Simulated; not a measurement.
# Ca16In7, a composed functional: a self-consistent calculation at fixed positions

Program: an electronic-structure code (development build), plane waves with its own PAW datasets. The cell is a crystal's, with a point defect. It was generated, and needn't be a real material.

## Input

Lengths are in Å, energies in eV and positions fractional. Keys for the starting density, mixing and convergence are left out.

```yaml
crystal:
  lattice:
    - [7.405744, -0.106427, -0.195288]
    - [-0.157155, 10.496104, -0.182768]
    - [-0.268168, -0.169963, 9.925781]
  atoms:
    - { symbol: Ca, position: [0.01922, 0.117146, 0.686867] }
    - { symbol: Ca, position: [0.026127, 0.608524, 0.706403] }
    - { symbol: Ca, position: [0.48295, 0.353403, 0.200556] }
    - { symbol: Ca, position: [0.432372, 0.874962, 0.224424] }
    - { symbol: Ca, position: [0.554806, 0.102163, 0.807569] }
    - { symbol: Ca, position: [0.516348, 0.600459, 0.779402] }
    - { symbol: Ca, position: [0.978512, 0.378574, 0.293742] }
    - { symbol: Ca, position: [0.973276, 0.871462, 0.304049] }
    - { symbol: In, position: [0.232045, 0.11106, 0.378632] }
    - { symbol: In, position: [0.221814, 0.62169, 0.382982] }
    - { symbol: In, position: [0.296102, 0.402783, 0.900244] }
    - { symbol: In, position: [0.243094, 0.879931, 0.896799] }
    - { symbol: In, position: [0.731441, 0.123491, 0.112859] }
    - { symbol: In, position: [0.734549, 0.635303, 0.116987] }
    - { symbol: In, position: [0.784962, 0.879918, 0.599381] }
    - { symbol: Ca, position: [0.150852, 0.102001, 0.041589] }
    - { symbol: Ca, position: [0.179389, 0.608218, 0.078089] }
    - { symbol: Ca, position: [0.332226, 0.381498, 0.573792] }
    - { symbol: Ca, position: [0.333995, 0.881653, 0.55598] }
    - { symbol: Ca, position: [0.69157, 0.129797, 0.443626] }
    - { symbol: Ca, position: [0.663253, 0.643522, 0.432067] }
    - { symbol: Ca, position: [0.822617, 0.382815, 0.924118] }
    - { symbol: Ca, position: [0.852547, 0.873334, 0.943762] }
kpoints:
  mp_grid: { grid: [3, 2, 2], shift: [0.5, 0.0, 0.5] }
magnetization:
  spin_polarized: false
scf:
  occupations: { method: fermi_dirac }
  lower_state_search: "off"
hamiltonian:
  pseudopotentials: { kind: paw }
  xc: { exchange: pbe, correlation: pbe }
basis:
  ecutwfc: 420
```

## Result

- Free energy: -68260.2498 eV per cell, -2967.8369 eV per atom (its zero depends on the PAW datasets)
- Energy extrapolated to zero smearing: -68259.9492 eV per cell
- Valence electrons: 251
- k-points at the start of the run: 6
- Spin: not polarised

Electrons near each atom are the smooth valence density's integral over a sphere (radii in Å: Ca 1.40, In 1.40). The spheres may overlap, only waves up to 11 Å⁻¹ are summed, and the values aren't ionic charges.

| Atom | Electrons |
|---|---|
| Ca 1 | 8.39 |
| Ca 2 | 8.34 |
| Ca 3 | 8.37 |
| Ca 4 | 8.39 |
| Ca 5 | 8.37 |
| Ca 6 | 8.41 |
| Ca 7 | 8.36 |
| Ca 8 | 8.42 |
| In 9 | 11.49 |
| In 10 | 11.52 |
| In 11 | 11.53 |
| In 12 | 11.52 |
| In 13 | 11.48 |
| In 14 | 11.45 |
| In 15 | 11.52 |
| Ca 16 | 8.47 |
| Ca 17 | 8.46 |
| Ca 18 | 8.39 |
| Ca 19 | 8.43 |
| Ca 20 | 8.40 |
| Ca 21 | 8.43 |
| Ca 22 | 8.37 |
| Ca 23 | 8.46 |

Long-wave Fourier components of the smooth valence density, as its integral over the cell times exp(-iG·r), in electrons:

| h k l | d, Å | Re | Im |
|---|---|---|---|
| 0 1 0 | 10.488 | 9.87 | 11.4 |
| 0 0 1 | 9.911 | 7.80 | -10.6 |
| 1 0 0 | 7.395 | 3.19 | -11.7 |
| 0 1 -1 | 7.335 | -5.94 | -9.85 |
| 0 1 1 | 7.078 | -10.3 | -5.52 |
| 1 -1 0 | 6.133 | 8.43 | 4.72 |
| 1 0 -1 | 6.087 | -0.23 | 7.01 |
| 1 1 0 | 5.958 | 3.84 | 13.9 |
| 1 0 1 | 5.779 | 6.75 | 4.87 |
| 1 -1 -1 | 5.272 | 0.70 | -17.5 |
| 1 1 -1 | 5.257 | 16.1 | -2.66 |
| 0 2 0 | 5.244 | 14.6 | -9.84 |
| 1 -1 1 | 5.160 | -10.8 | -1.36 |
| 1 1 1 | 4.968 | 0.90 | -1.48 |

This state isn't known to be the ground state.
